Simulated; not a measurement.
# FeCrO2, ωPBEh: a self-consistent calculation at fixed positions

Program: an electronic-structure code (development build), plane waves with its own PAW datasets. The cell is a known structure type with other elements put in, at an estimated volume. It was generated, and needn't be a real material.

## Input

Lengths are in Å, energies in eV and positions fractional. Keys for the starting density, mixing and convergence are left out.

```yaml
crystal:
  lattice:
    - [0.685284, -2.779493, 0.0]
    - [0.685284, -1.305266, -2.453951]
    - [5.294153, 2.779493, 0.0]
  atoms:
    - { symbol: Fe, position: [0.0, 0.0, 0.0], spin: 4.0 }
    - { symbol: Cr, position: [0.0, 0.5, 0.5], spin: -3.0 }
    - { symbol: O, position: [0.222, 0.889, 0.333] }
    - { symbol: O, position: [0.778, 0.111, 0.667] }
kpoints:
  mp_grid: { grid: [7, 7, 3], shift: [0, 0, 0] }
magnetization:
  spin_polarized: true
scf:
  occupations: { method: gaussian, width: 0.0692 }
hamiltonian:
  pseudopotentials: { kind: paw }
  xc: wpbeh
basis:
  ecutwfc: 420
```

## Result

- Free energy: -8993.8512 eV per cell, -2248.4628 eV per atom (its zero depends on the PAW datasets)
- Energy extrapolated to zero smearing: -8993.8511 eV per cell
- Valence electrons: 42
- k-points at the start of the run: 44
- Spin: collinear
- Total spin moment of the cell: about 0.0 μB

Electrons near each atom are the smooth valence density's integral over a sphere (radii in Å: Fe 1.40, Cr 1.40, O 0.95). The spheres may overlap, only waves up to 11 Å⁻¹ are summed, and the values aren't ionic charges. The spin moments are the program's own, from other spheres that don't overlap.

| Atom | Electrons | Spin moment, μB |
|---|---|---|
| Fe 1 | 15.68 | 2.95 |
| Cr 2 | 14.84 | -2.36 |
| O 3 | 5.92 | -0.03 |
| O 4 | 5.92 | -0.03 |

Long-wave Fourier components of the smooth valence density, as its integral over the cell times exp(-iG·r), in electrons:

| h k l | d, Å | Re | Im |
|---|---|---|---|
| 0 0 1 | 5.747 | -3.39 | 0.00 |
| 0 0 2 | 2.873 | 15.9 | 0.00 |
| 0 1 0 | 2.454 | 7.75 | 0.00 |
| 1 1 0 | 2.454 | 7.75 | 0.00 |
| 1 0 -1 | 2.454 | 7.82 | 0.00 |
| 0 1 1 | 2.383 | 18.8 | 0.00 |
| 1 1 -1 | 2.383 | 18.8 | 0.00 |
| 1 0 0 | 2.383 | 18.9 | 0.00 |
| 0 1 -1 | 2.149 | 9.77 | 0.00 |
| 1 0 -2 | 2.149 | 9.82 | 0.00 |
| 1 1 1 | 2.149 | 9.77 | 0.00 |
| 0 1 2 | 2.013 | -4.07 | 0.00 |
| 1 1 -2 | 2.013 | -4.07 | 0.00 |
| 1 0 1 | 2.013 | -4.04 | 0.00 |

This state isn't known to be the ground state. A hybrid can settle in a wrong state on a partly filled d or f shell, so these values are doubtful.
